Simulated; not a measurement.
# ClLuO4Bi2, PBEsol: a self-consistent calculation at fixed positions

Program: an electronic-structure code (development build), plane waves with its own PAW datasets. The cell is a known structure type with other elements put in, at an estimated volume, with no exact symmetry. It was generated, and needn't be a real material.

## Input

Lengths are in Å, energies in eV and positions fractional. Keys for the starting density, mixing and convergence are left out.

```yaml
crystal:
  lattice:
    - [3.79731143, -0.0065865, 0.06298879]
    - [-0.0065865, 3.74483274, 0.03831089]
    - [0.14590591, 0.08874337, 8.78837386]
  atoms:
    - { symbol: Cl, position: [0.002226, 0.02622, 0.508493] }
    - { symbol: Lu, position: [0.994021, 0.013882, 0.003557] }
    - { symbol: O, position: [0.525378, 0.005057, 0.846781] }
    - { symbol: O, position: [0.993599, 0.510665, 0.83366] }
    - { symbol: O, position: [0.50877, 0.008787, 0.153373] }
    - { symbol: O, position: [0.004322, 0.508204, 0.155734] }
    - { symbol: Bi, position: [0.512466, 0.519238, 0.722758] }
    - { symbol: Bi, position: [0.483218, 0.500275, 0.28125] }
kpoints:
  mp_grid: { grid: [5, 5, 2], shift: [0.0, 0.0, 0.0] }
magnetization:
  spin_polarized: false
scf:
  occupations: { method: fermi_dirac, width: 0.0588 }
  lower_state_search: "off"
hamiltonian:
  pseudopotentials: { kind: paw }
  xc: pbesol
basis:
  ecutwfc: 420
```

## Result

- Free energy: -42405.6166 eV per cell, -5300.7021 eV per atom (its zero depends on the PAW datasets)
- Energy extrapolated to zero smearing: -42405.6166 eV per cell
- Valence electrons: 86
- k-points at the start of the run: 26
- Spin: not polarised

Electrons near each atom are the smooth valence density's integral over a sphere (radii in Å: Cl 1.28, Lu 1.40, O 0.95, Bi 1.40). The spheres may overlap, only waves up to 11 Å⁻¹ are summed, and the values aren't ionic charges.

| Atom | Electrons |
|---|---|
| Cl 1 | 6.18 |
| Lu 2 | 23.02 |
| O 3 | 5.73 |
| O 4 | 5.74 |
| O 5 | 5.73 |
| O 6 | 5.73 |
| Bi 7 | 12.94 |
| Bi 8 | 12.84 |

Long-wave Fourier components of the smooth valence density, as its integral over the cell times exp(-iG·r), in electrons:

| h k l | d, Å | Re | Im |
|---|---|---|---|
| 0 0 1 | 8.783 | 24.9 | 0.12 |
| 0 0 2 | 4.392 | -2.64 | -1.27 |
| 1 0 0 | 3.796 | 4.87 | 1.55 |
| 0 1 0 | 3.744 | 4.69 | -1.10 |
| 1 0 1 | 3.527 | 15.2 | 1.42 |
| 0 1 1 | 3.470 | 17.0 | -1.41 |
| 1 0 -1 | 3.443 | 19.6 | 1.48 |
| 0 1 -1 | 3.419 | 19.3 | -0.70 |
| 0 0 3 | 2.928 | 4.25 | -1.77 |
| 1 0 2 | 2.920 | 33.4 | -1.27 |
| 0 1 2 | 2.878 | 34.7 | -4.14 |
| 1 0 -2 | 2.826 | 32.8 | 1.99 |
| 0 1 -2 | 2.821 | 34.0 | -1.75 |
| 1 -1 0 | 2.671 | 15.9 | 3.46 |

This state isn't known to be the ground state.
